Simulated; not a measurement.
# As3Ga, a composed functional: a self-consistent calculation at fixed positions

Program: an electronic-structure code (development build), plane waves with its own PAW datasets. The cell is a known structure type with other elements put in, at an estimated volume. It was generated, and needn't be a real material.

## Input

Lengths are in Å, energies in eV and positions fractional. Keys for the starting density, mixing and convergence are left out.

```yaml
crystal:
  lattice:
    - [4.406115, 0.0, 0.0]
    - [0.0, 4.406115, 0.0]
    - [0.0, 0.0, 4.406115]
  atoms:
    - { symbol: As, position: [0.0, 0.5, 0.5] }
    - { symbol: As, position: [0.5, 0.0, 0.5] }
    - { symbol: As, position: [0.5, 0.5, 0.0] }
    - { symbol: Ga, position: [0.0, 0.0, 0.0] }
kpoints:
  mp_grid: { grid: [3, 3, 3], shift: [0, 0, 0] }
magnetization:
  spin_polarized: false
scf:
  occupations: { method: gaussian, width: 0.0133 }
hamiltonian:
  pseudopotentials: { kind: paw }
  xc: { preset: r2scan0, exx: 0.158 }
basis:
  ecutwfc: 500
```

## Result

The hybrid ran on the mesh above. Its free energy and density were then corrected to a 4×4×4 mesh, by adding the change that an r2SCAN run showed between the two meshes.

- Free energy: -18378.9693 eV per cell, -4594.7423 eV per atom (its zero depends on the PAW datasets)
- Valence electrons: 58
- k-points at the start of the run: 4
- Spin: not polarised

Electrons near each atom are the smooth valence density's integral over a sphere (radii in Å: As 1.40, Ga 1.40). The spheres may overlap, only waves up to 11 Å⁻¹ are summed, and the values aren't ionic charges.

| Atom | Electrons |
|---|---|
| As 1 | 13.75 |
| As 2 | 13.75 |
| As 3 | 13.75 |
| Ga 4 | 11.74 |

Long-wave Fourier components of the smooth valence density, as its integral over the cell times exp(-iG·r), in electrons:

| h k l | d, Å | Re | Im |
|---|---|---|---|
| 0 0 1 | 4.406 | -1.44 | 0.00 |
| 0 1 0 | 4.406 | -1.44 | 0.00 |
| 1 0 0 | 4.406 | -1.44 | 0.00 |
| 0 1 1 | 3.116 | -1.01 | 0.00 |
| 0 1 -1 | 3.116 | -1.01 | 0.00 |
| 1 0 1 | 3.116 | -1.01 | 0.00 |
| 1 0 -1 | 3.116 | -1.01 | 0.00 |
| 1 1 0 | 3.116 | -1.01 | 0.00 |
| 1 -1 0 | 3.116 | -1.01 | 0.00 |
| 1 1 1 | 2.544 | 34.7 | 0.00 |
| 1 1 -1 | 2.544 | 34.7 | 0.00 |
| 1 -1 1 | 2.544 | 34.7 | 0.00 |
| 1 -1 -1 | 2.544 | 34.7 | 0.00 |
| 0 0 2 | 2.203 | 30.9 | 0.00 |

This state isn't known to be the ground state.
